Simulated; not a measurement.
# PbSe, a composed functional: a self-consistent calculation at fixed positions

Program: an electronic-structure code (development build), plane waves with its own PAW datasets. The cell is a known structure type with other elements put in, then strained and with its atoms displaced. It was generated, and needn't be a real material.

## Input

Lengths are in Å, energies in eV and positions fractional. Keys for the starting density, mixing and convergence are left out.

```yaml
crystal:
  lattice:
    - [-0.038951, 3.115019, 3.008483]
    - [3.13143, -0.128836, 3.098368]
    - [3.028613, 3.102087, -0.026019]
  atoms:
    - { symbol: Pb, position: [0.993604, 0.039452, 0.991261] }
    - { symbol: Se, position: [0.196964, 0.258981, 0.290745] }
kpoints:
  mp_grid: { grid: [5, 5, 5], shift: [0.5, 0.5, 0.0] }
magnetization:
  spin_polarized: false
scf:
  occupations: { method: fermi_dirac }
  lower_state_search: "off"
hamiltonian:
  pseudopotentials: { kind: paw }
  xc: { exchange: r2scan, correlation: pbesol }
basis:
  ecutwfc: 500
```

## Result

- Free energy: -17419.1922 eV per cell, -8709.5961 eV per atom (its zero depends on the PAW datasets)
- Energy extrapolated to zero smearing: -17419.1890 eV per cell
- Valence electrons: 30
- k-points at the start of the run: 63
- Spin: not polarised

Electrons near each atom are the smooth valence density's integral over a sphere (radii in Å: Pb 1.40, Se 1.40). The spheres may overlap, only waves up to 11 Å⁻¹ are summed, and the values aren't ionic charges.

| Atom | Electrons |
|---|---|
| Pb 1 | 12.12 |
| Se 2 | 15.30 |

Long-wave Fourier components of the smooth valence density, as its integral over the cell times exp(-iG·r), in electrons:

| h k l | d, Å | Re | Im |
|---|---|---|---|
| 0 1 0 | 3.716 | 8.04 | -14.5 |
| 1 0 0 | 3.576 | 12.7 | -11.1 |
| 0 0 1 | 3.558 | 5.60 | -11.3 |
| 1 1 1 | 3.520 | 8.28 | 10.8 |
| 1 0 1 | 3.169 | -3.40 | -0.13 |
| 0 1 1 | 3.097 | -3.00 | 1.94 |
| 1 1 0 | 3.064 | -3.13 | -4.55 |
| 1 -1 0 | 2.266 | 13.2 | 4.83 |
| 0 1 -1 | 2.244 | 13.5 | 0.21 |
| 1 2 1 | 2.200 | 13.2 | -2.25 |
| 1 1 2 | 2.167 | 13.1 | -2.44 |
| 2 1 1 | 2.164 | 12.8 | 2.37 |
| 1 0 -1 | 2.157 | 11.9 | 4.59 |
| 1 -1 1 | 1.949 | 4.90 | -6.09 |

This state isn't known to be the ground state.
